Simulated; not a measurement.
# Hg2W2O8, PBEsol: a self-consistent calculation at fixed positions

Program: an electronic-structure code (development build), plane waves with its own PAW datasets. The cell is a known structure type with other elements put in, at an estimated volume. It was generated, and needn't be a real material.

## Input

Lengths are in Å, energies in eV and positions fractional. Keys for the starting density, mixing and convergence are left out.

```yaml
crystal:
  lattice:
    - [0.0, 5.40637755, 0.0]
    - [5.40637755, 0.0, 0.0]
    - [2.70318878, 2.70318878, -5.95973674]
  atoms:
    - { symbol: Hg, position: [0.875, 0.625, 0.75] }
    - { symbol: Hg, position: [0.125, 0.375, 0.25] }
    - { symbol: W, position: [0.375, 0.125, 0.75] }
    - { symbol: W, position: [0.625, 0.875, 0.25] }
    - { symbol: O, position: [0.15524, 0.27492, 0.91352] }
    - { symbol: O, position: [0.77492, 0.93124, 0.41352] }
    - { symbol: O, position: [0.43124, 0.81156, 0.91352] }
    - { symbol: O, position: [0.31156, 0.65524, 0.41352] }
    - { symbol: O, position: [0.84476, 0.72508, 0.08648] }
    - { symbol: O, position: [0.22508, 0.06876, 0.58648] }
    - { symbol: O, position: [0.56876, 0.18844, 0.08648] }
    - { symbol: O, position: [0.68844, 0.34476, 0.58648] }
kpoints:
  mp_grid: { grid: [4, 4, 3], shift: [0.0, 0.0, 0.5] }
magnetization:
  spin_polarized: false
scf:
  occupations: { method: cold, width: 0.0125 }
  lower_state_search: "off"
hamiltonian:
  pseudopotentials: { kind: paw }
  xc: pbesol
basis:
  ecutwfc: 420
```

## Result

- Free energy: -52332.6936 eV per cell, -4361.0578 eV per atom (its zero depends on the PAW datasets)
- Energy extrapolated to zero smearing: -52332.6936 eV per cell
- Valence electrons: 116
- k-points at the start of the run: 26
- Spin: not polarised

Electrons near each atom are the smooth valence density's integral over a sphere (radii in Å: Hg 1.40, W 1.40, O 0.95). The spheres may overlap, only waves up to 11 Å⁻¹ are summed, and the values aren't ionic charges.

| Atom | Electrons |
|---|---|
| Hg 1 | 18.16 |
| Hg 2 | 18.16 |
| W 3 | 14.40 |
| W 4 | 14.40 |
| O 5 | 5.73 |
| O 6 | 5.73 |
| O 7 | 5.73 |
| O 8 | 5.73 |
| O 9 | 5.73 |
| O 10 | 5.73 |
| O 11 | 5.73 |
| O 12 | 5.73 |

Long-wave Fourier components of the smooth valence density, as its integral over the cell times exp(-iG·r), in electrons:

| h k l | d, Å | Re | Im |
|---|---|---|---|
| 0 1 0 | 4.924 | -2.21 | 0.00 |
| 0 1 1 | 4.924 | -2.21 | 0.00 |
| 1 0 0 | 4.924 | 2.21 | 0.00 |
| 1 0 1 | 4.924 | -2.21 | 0.00 |
| 1 1 0 | 3.218 | -43.0 | 0.00 |
| 1 1 2 | 3.218 | 43.0 | 0.00 |
| 1 -1 1 | 3.218 | 43.0 | 0.00 |
| 1 -1 -1 | 3.218 | -43.0 | 0.00 |
| 0 1 2 | 3.202 | 0.38 | 0.00 |
| 0 1 -1 | 3.202 | 0.38 | 0.00 |
| 1 0 2 | 3.202 | -0.38 | 0.00 |
| 1 0 -1 | 3.202 | 0.38 | 0.00 |
| 0 0 2 | 2.980 | -22.6 | 0.00 |
| 0 2 1 | 2.703 | 16.7 | 0.00 |

This state isn't known to be the ground state.
